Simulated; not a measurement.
# S4Pb3La, PBE: a self-consistent calculation at fixed positions

Program: an electronic-structure code (development build), plane waves with its own PAW datasets. The cell is a known structure type with other elements put in, at an estimated volume. It was generated, and needn't be a real material.

## Input

Lengths are in Å, energies in eV and positions fractional. Keys for the starting density, mixing and convergence are left out.

```yaml
crystal:
  lattice:
    - [-4.009678, 4.009678, 4.009678]
    - [4.009678, -4.009678, 4.009678]
    - [4.009678, 4.009678, -4.009678]
  atoms:
    - { symbol: S, position: [0.36, 0.36, 0.36] }
    - { symbol: S, position: [0.64, 0.0, 0.0] }
    - { symbol: S, position: [0.0, 0.0, 0.64] }
    - { symbol: S, position: [0.0, 0.64, 0.0] }
    - { symbol: Pb, position: [0.0, 0.5, 0.5] }
    - { symbol: Pb, position: [0.5, 0.0, 0.5] }
    - { symbol: Pb, position: [0.5, 0.5, 0.0] }
    - { symbol: La, position: [0.0, 0.0, 0.0] }
kpoints:
  mp_grid: { grid: [3, 3, 3], shift: [0.0, 0.0, 0.0] }
magnetization:
  spin_polarized: false
scf:
  occupations: { method: fermi_dirac, width: 0.1034 }
  lower_state_search: "off"
hamiltonian:
  pseudopotentials: { kind: paw }
  xc: pbe
basis:
  ecutwfc: 420
```

## Result

- Free energy: -45581.0532 eV per cell, -5697.6316 eV per atom (its zero depends on the PAW datasets)
- Energy extrapolated to zero smearing: -45580.9975 eV per cell
- Valence electrons: 77
- k-points at the start of the run: 4
- Spin: not polarised

Electrons near each atom are the smooth valence density's integral over a sphere (radii in Å: S 1.32, Pb 1.40, La 1.40). The spheres may overlap, only waves up to 11 Å⁻¹ are summed, and the values aren't ionic charges.

| Atom | Electrons |
|---|---|
| S 1 | 5.26 |
| S 2 | 5.26 |
| S 3 | 5.26 |
| S 4 | 5.26 |
| Pb 5 | 11.73 |
| Pb 6 | 11.73 |
| Pb 7 | 11.73 |
| La 8 | 8.63 |

Long-wave Fourier components of the smooth valence density, as its integral over the cell times exp(-iG·r), in electrons:

| h k l | d, Å | Re | Im |
|---|---|---|---|
| 0 0 1 | 5.670 | 0.29 | 0.00 |
| 0 1 0 | 5.670 | 0.29 | 0.00 |
| 0 1 -1 | 5.670 | 0.29 | 0.00 |
| 1 0 0 | 5.670 | 0.29 | 0.00 |
| 1 0 -1 | 5.670 | 0.29 | 0.00 |
| 1 -1 0 | 5.670 | 0.29 | 0.00 |
| 1 1 -1 | 4.010 | 24.3 | 0.00 |
| 1 -1 1 | 4.010 | 24.3 | 0.00 |
| 1 -1 -1 | 4.010 | 24.3 | 0.00 |
| 0 2 -1 | 3.274 | -4.79 | -7.74 |
| 1 1 0 | 3.274 | -4.79 | 7.74 |
| 1 1 -2 | 3.274 | -4.79 | 7.74 |
| 0 1 1 | 3.274 | -4.79 | 7.74 |
| 0 1 -2 | 3.274 | -4.79 | 7.74 |

This state isn't known to be the ground state.
